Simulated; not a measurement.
# HoCo3Br2, PBE: a self-consistent calculation at fixed positions

Program: an electronic-structure code (development build), plane waves with its own PAW datasets. The cell is a known structure type with other elements put in, then strained and with its atoms displaced. It was generated, and needn't be a real material.

## Input

Lengths are in Å, energies in eV and positions fractional. Keys for the starting density, mixing and convergence are left out.

```yaml
crystal:
  lattice:
    - [3.083126, 5.317309, -0.008723]
    - [-3.062157, 5.305202, -0.00654]
    - [-0.001366, -0.005514, 3.842974]
  atoms:
    - { symbol: Ho, position: [0.024453, 0.976069, 0.968833] }
    - { symbol: Co, position: [0.503348, 0.484649, 0.538842] }
    - { symbol: Co, position: [0.49032, 0.979618, 0.457291] }
    - { symbol: Co, position: [0.997142, 0.472865, 0.459314] }
    - { symbol: Br, position: [0.303417, 0.35009, 0.028441] }
    - { symbol: Br, position: [0.650375, 0.674663, 0.994085] }
kpoints:
  mp_grid: { grid: [4, 4, 5], shift: [0.5, 0.5, 0.5] }
magnetization:
  spin_polarized: false
scf:
  occupations: { method: fermi_dirac }
  lower_state_search: "off"
hamiltonian:
  pseudopotentials: { kind: paw }
  xc: pbe
basis:
  ecutwfc: 420
```

## Result

- Free energy: -32258.2653 eV per cell, -5376.3776 eV per atom (its zero depends on the PAW datasets)
- Energy extrapolated to zero smearing: -32257.7238 eV per cell
- Valence electrons: 86
- k-points at the start of the run: 40
- Spin: not polarised

Electrons near each atom are the smooth valence density's integral over a sphere (radii in Å: Ho 1.40, Co 1.39, Br 1.40). The spheres may overlap, only waves up to 11 Å⁻¹ are summed, and the values aren't ionic charges.

| Atom | Electrons |
|---|---|
| Ho 1 | 18.79 |
| Co 2 | 16.28 |
| Co 3 | 16.36 |
| Co 4 | 16.41 |
| Br 5 | 6.20 |
| Br 6 | 6.20 |

Long-wave Fourier components of the smooth valence density, as its integral over the cell times exp(-iG·r), in electrons:

| h k l | d, Å | Re | Im |
|---|---|---|---|
| 1 0 0 | 5.328 | -2.49 | -3.76 |
| 1 1 0 | 5.311 | -2.37 | -5.04 |
| 0 1 0 | 5.310 | -3.01 | 0.94 |
| 0 0 1 | 3.843 | -17.7 | -1.42 |
| 1 0 -1 | 3.120 | 23.5 | -1.99 |
| 1 1 -1 | 3.118 | 23.5 | -9.21 |
| 0 1 -1 | 3.115 | 23.5 | 4.40 |
| 1 0 1 | 3.114 | 22.7 | -2.38 |
| 0 1 1 | 3.112 | 22.0 | 3.72 |
| 1 1 1 | 3.109 | 21.5 | 16.1 |
| 2 1 0 | 3.073 | 6.31 | -1.11 |
| 1 -1 0 | 3.073 | 6.02 | -1.53 |
| 1 2 0 | 3.063 | 6.57 | 0.24 |
| 2 0 0 | 2.664 | 44.8 | -3.16 |

This state isn't known to be the ground state.
